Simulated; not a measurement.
# Dy2Sb4Ag2, PBE: a self-consistent calculation at fixed positions

Program: an electronic-structure code (development build), plane waves with its own PAW datasets. The cell is strained, with displaced atoms. It was generated, and needn't be a real material.

## Input

Lengths are in Å, energies in eV and positions fractional. Keys for the starting density, mixing and convergence are left out.

```yaml
crystal:
  lattice:
    - [4.186887, -0.00267, 0.002688]
    - [-0.00267, 4.275115, 0.016813]
    - [0.006588, 0.041207, 10.352273]
  atoms:
    - { symbol: Dy, position: [0.24017, 0.223346, 0.262966] }
    - { symbol: Dy, position: [0.760836, 0.740418, 0.743324] }
    - { symbol: Sb, position: [0.250142, 0.257467, 0.806058] }
    - { symbol: Sb, position: [0.741965, 0.764245, 0.186446] }
    - { symbol: Ag, position: [0.741123, 0.265321, 0.001229] }
    - { symbol: Ag, position: [0.250167, 0.766224, 0.003687] }
    - { symbol: Sb, position: [0.765786, 0.236835, 0.493558] }
    - { symbol: Sb, position: [0.25438, 0.736905, 0.504437] }
kpoints:
  mp_grid: { grid: [4, 4, 2], shift: [0.5, 0.0, 0.0] }
magnetization:
  spin_polarized: false
scf:
  occupations: { method: fermi_dirac }
  lower_state_search: "off"
hamiltonian:
  pseudopotentials: { kind: paw }
  xc: pbe
basis:
  ecutwfc: 420
```

## Result

- Free energy: -62327.2340 eV per cell, -7790.9043 eV per atom (its zero depends on the PAW datasets)
- Energy extrapolated to zero smearing: -62326.4883 eV per cell
- Valence electrons: 138
- k-points at the start of the run: 16
- Spin: not polarised

Electrons near each atom are the smooth valence density's integral over a sphere (radii in Å: Dy 1.40, Sb 1.40, Ag 1.40). The spheres may overlap, only waves up to 11 Å⁻¹ are summed, and the values aren't ionic charges.

| Atom | Electrons |
|---|---|
| Dy 1 | 17.97 |
| Dy 2 | 17.96 |
| Sb 3 | 13.24 |
| Sb 4 | 13.27 |
| Ag 5 | 18.11 |
| Ag 6 | 18.12 |
| Sb 7 | 13.17 |
| Sb 8 | 13.17 |

Long-wave Fourier components of the smooth valence density, as its integral over the cell times exp(-iG·r), in electrons:

| h k l | d, Å | Re | Im |
|---|---|---|---|
| 0 0 1 | 10.352 | 16.2 | -0.45 |
| 0 0 2 | 5.176 | 6.05 | -0.23 |
| 0 1 0 | 4.275 | 2.24 | 0.14 |
| 1 0 0 | 4.187 | 1.36 | -0.10 |
| 0 1 1 | 3.962 | -9.90 | -3.85 |
| 0 1 -1 | 3.940 | 10.1 | 5.87 |
| 1 0 1 | 3.883 | -11.0 | 1.62 |
| 1 0 -1 | 3.880 | 7.15 | 0.54 |
| 0 0 3 | 3.451 | -4.64 | -3.24 |
| 0 1 2 | 3.309 | 16.5 | -0.09 |
| 0 1 -2 | 3.283 | -19.6 | 0.75 |
| 1 0 2 | 3.257 | 13.1 | 0.93 |
| 1 0 -2 | 3.253 | -16.0 | -0.09 |
| 1 -1 0 | 2.993 | 0.06 | -1.91 |

This state isn't known to be the ground state.
